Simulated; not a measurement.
# Cd2F2O2H2, a composed functional: a self-consistent calculation at fixed positions

Program: an electronic-structure code (development build), plane waves with its own PAW datasets. The cell is a known structure type with other elements put in, at an estimated volume, with no exact symmetry. It was generated, and needn't be a real material.

## Input

Lengths are in Å, energies in eV and positions fractional. Keys for the starting density, mixing and convergence are left out.

```yaml
crystal:
  lattice:
    - [1.67838304, 2.91666126, 0.07013775]
    - [-1.64967726, 2.90008888, 0.06029292]
    - [0.02762602, 0.21130447, 9.51670111]
  atoms:
    - { symbol: Cd, position: [0.359811, 0.317227, 0.995771] }
    - { symbol: Cd, position: [0.629543, 0.683128, 0.500752] }
    - { symbol: F, position: [0.336944, 0.340151, 0.337504] }
    - { symbol: F, position: [0.635162, 0.696014, 0.838759] }
    - { symbol: O, position: [0.0273, 0.985093, 0.096134] }
    - { symbol: O, position: [0.0145, 0.033768, 0.603784] }
    - { symbol: H, position: [0.991025, 0.057419, 0.995524] }
    - { symbol: H, position: [0.012907, 0.984001, 0.506301] }
kpoints:
  mp_grid: { grid: [6, 6, 2], shift: [0.5, 0.5, 0.0] }
magnetization:
  spin_polarized: false
scf:
  occupations: { method: gaussian, width: 0.0391 }
  lower_state_search: "off"
hamiltonian:
  pseudopotentials: { kind: paw }
  xc: { exchange: { slater: 0.52, rpw86: 0.48 }, correlation: pbe }
basis:
  ecutwfc: 420
```

## Result

- Free energy: -19100.4342 eV per cell, -2387.5543 eV per atom (its zero depends on the PAW datasets)
- Energy extrapolated to zero smearing: -19100.4342 eV per cell
- Valence electrons: 68
- k-points at the start of the run: 36
- Spin: not polarised

Electrons near each atom are the smooth valence density's integral over a sphere (radii in Å: Cd 1.40, F 0.96, O 0.95, H 0.66). The spheres may overlap, only waves up to 11 Å⁻¹ are summed, and the values aren't ionic charges.

| Atom | Electrons |
|---|---|
| Cd 1 | 18.96 |
| Cd 2 | 18.98 |
| F 3 | 6.58 |
| F 4 | 6.59 |
| O 5 | 5.81 |
| O 6 | 5.84 |
| H 7 | 1.13 |
| H 8 | 1.20 |

Long-wave Fourier components of the smooth valence density, as its integral over the cell times exp(-iG·r), in electrons:

| h k l | d, Å | Re | Im |
|---|---|---|---|
| 0 0 1 | 9.509 | 0.21 | 0.85 |
| 0 0 2 | 4.755 | 32.2 | 1.89 |
| 0 0 3 | 3.170 | 0.62 | 1.35 |
| 1 1 0 | 2.906 | -6.34 | -2.01 |
| 1 0 0 | 2.900 | -14.0 | -2.29 |
| 0 1 0 | 2.876 | -5.77 | -0.10 |
| 1 1 1 | 2.814 | 7.58 | 18.8 |
| 1 0 1 | 2.795 | -6.79 | -15.6 |
| 0 1 1 | 2.766 | -6.26 | -16.5 |
| 1 0 -1 | 2.753 | 7.34 | -14.1 |
| 1 1 -1 | 2.745 | -8.75 | 19.0 |
| 0 1 -1 | 2.740 | 7.54 | -18.2 |
| 1 1 2 | 2.530 | -6.60 | -12.6 |
| 1 0 2 | 2.506 | -9.65 | -13.4 |

This state isn't known to be the ground state.
